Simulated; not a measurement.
# PbCsBr3, PBE: a self-consistent calculation at fixed positions

Program: an electronic-structure code (development build), plane waves with its own PAW datasets. The cell matches entry 1530681 of the Crystallography Open Database, at 0.975 times its volume per atom.

## Input

Lengths are in Å, energies in eV and positions fractional. Keys for the starting density, mixing and convergence are left out.

```yaml
crystal:
  lattice:
    - [5.557085, 0.0, 0.0]
    - [0.0, 5.557085, 0.0]
    - [0.0, 0.0, 5.557085]
  atoms:
    - { symbol: Pb, position: [0.5, 0.5, 0.5] }
    - { symbol: Cs, position: [0.0, 0.0, 0.0] }
    - { symbol: Br, position: [0.0, 0.5, 0.5] }
    - { symbol: Br, position: [0.5, 0.0, 0.5] }
    - { symbol: Br, position: [0.5, 0.5, 0.0] }
kpoints:
  mp_grid: { grid: [3, 3, 3], shift: [0.5, 0.5, 0.5] }
magnetization:
  spin_polarized: false
scf:
  occupations: { method: fermi_dirac }
  lower_state_search: "off"
hamiltonian:
  pseudopotentials: { kind: paw }
  xc: pbe
basis:
  ecutwfc: 420
```

## Result

- Free energy: -25932.2229 eV per cell, -5186.4446 eV per atom (its zero depends on the PAW datasets)
- Energy extrapolated to zero smearing: -25932.2209 eV per cell
- Valence electrons: 44
- k-points at the start of the run: 4
- Spin: not polarised

Electrons near each atom are the smooth valence density's integral over a sphere (radii in Å: Pb 1.40, Cs 1.40, Br 1.40). The spheres may overlap, only waves up to 11 Å⁻¹ are summed, and the values aren't ionic charges.

| Atom | Electrons |
|---|---|
| Pb 1 | 12.03 |
| Cs 2 | 6.68 |
| Br 3 | 6.16 |
| Br 4 | 6.16 |
| Br 5 | 6.16 |

Long-wave Fourier components of the smooth valence density, as its integral over the cell times exp(-iG·r), in electrons:

| h k l | d, Å | Re | Im |
|---|---|---|---|
| 0 0 1 | 5.557 | -10.5 | 0.00 |
| 0 1 0 | 5.557 | -10.5 | 0.00 |
| 1 0 0 | 5.557 | -10.5 | 0.00 |
| 0 1 1 | 3.929 | 9.61 | 0.00 |
| 0 1 -1 | 3.929 | 9.61 | 0.00 |
| 1 0 1 | 3.929 | 9.61 | 0.00 |
| 1 0 -1 | 3.929 | 9.61 | 0.00 |
| 1 1 0 | 3.929 | 9.61 | 0.00 |
| 1 -1 0 | 3.929 | 9.61 | 0.00 |
| 1 1 1 | 3.208 | 5.18 | 0.00 |
| 1 1 -1 | 3.208 | 5.18 | 0.00 |
| 1 -1 1 | 3.208 | 5.18 | 0.00 |
| 1 -1 -1 | 3.208 | 5.18 | 0.00 |
| 0 0 2 | 2.779 | 16.8 | 0.00 |

This state isn't known to be the ground state.
